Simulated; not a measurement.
# Nd2P2, PBE with spin-orbit coupling: a self-consistent calculation at fixed positions

Program: an electronic-structure code (development build), plane waves with its own PAW datasets. The cell is a known structure type with other elements put in, at an estimated volume. It was generated, and needn't be a real material.

## Input

Lengths are in Å, energies in eV and positions fractional. Keys for the starting density, mixing and convergence are left out.

```yaml
crystal:
  lattice:
    - [0.0, 2.900523, 2.900523]
    - [2.900523, 0.0, 2.900523]
    - [5.801046, 5.801046, 0.0]
  atoms:
    - { symbol: Nd, position: [0.0, 0.0, 0.0], spin: 3, spin_axis: [-0.20495, -0.97291, -0.10694] }
    - { symbol: Nd, position: [0.0, 0.0, 0.5], spin: 3, spin_axis: [-0.20495, -0.97291, -0.10694] }
    - { symbol: P, position: [0.5, 0.5, 0.25] }
    - { symbol: P, position: [0.5, 0.5, 0.75] }
kpoints:
  mp_grid: { grid: [5, 5, 3], shift: [0.0, 0.0, 0.0] }
magnetization:
  noncollinear: true
  spin_orbit: true
scf:
  occupations: { method: fermi_dirac }
hamiltonian:
  pseudopotentials: { kind: paw_fr }
  xc: pbe
basis:
  ecutwfc: 420
```

## Result

- Free energy: -16193.6517 eV per cell, -4048.4129 eV per atom (its zero depends on the PAW datasets)
- Energy extrapolated to zero smearing: -16193.5876 eV per cell
- Valence electrons: 38
- k-points at the start of the run: 38
- Spin: spinor wavefunctions
- Total spin moment of the cell: about (-3.9, -2.7, 3.2) μB

Electrons near each atom are the smooth valence density's integral over a sphere (radii in Å: Nd 1.40, P 1.39). The spheres may overlap, only waves up to 11 Å⁻¹ are summed, and the values aren't ionic charges. The spin moments are the program's own, under a smooth weight round each atom that overlaps its neighbours', so an atom can show some of a neighbour's spin and they needn't add up to the total.

| Atom | Electrons | Spin moment (x, y, z), μB |
|---|---|---|
| Nd 1 | 11.53 | -1.85, -1.26, 1.53 |
| Nd 2 | 11.53 | -1.85, -1.26, 1.53 |
| P 3 | 4.59 | 0.05, 0.04, -0.04 |
| P 4 | 4.59 | 0.05, 0.04, -0.04 |

Long-wave Fourier components of the smooth valence density, as its integral over the cell times exp(-iG·r), in electrons:

| h k l | d, Å | Re | Im |
|---|---|---|---|
| 0 1 0 | 3.349 | 10.3 | 0.00 |
| 1 0 0 | 3.349 | 10.3 | 0.00 |
| 0 0 2 | 3.349 | 10.3 | 0.00 |
| 1 1 2 | 3.349 | 10.3 | 0.00 |
| 1 0 2 | 2.901 | 15.9 | 0.00 |
| 0 1 2 | 2.901 | 15.9 | 0.00 |
| 1 1 0 | 2.901 | 15.9 | 0.00 |
| 1 0 -2 | 2.051 | 7.46 | 0.00 |
| 1 -1 0 | 2.051 | 7.45 | 0.00 |
| 0 1 -2 | 2.051 | 7.46 | 0.00 |
| 1 1 4 | 2.051 | 7.45 | 0.00 |
| 1 2 2 | 2.051 | 7.45 | 0.00 |
| 2 1 2 | 2.051 | 7.45 | 0.00 |
| 2 0 2 | 1.749 | 4.35 | 0.00 |

This state isn't known to be the ground state. An open f shell has many self-consistent states, and a run often ends in a higher one.
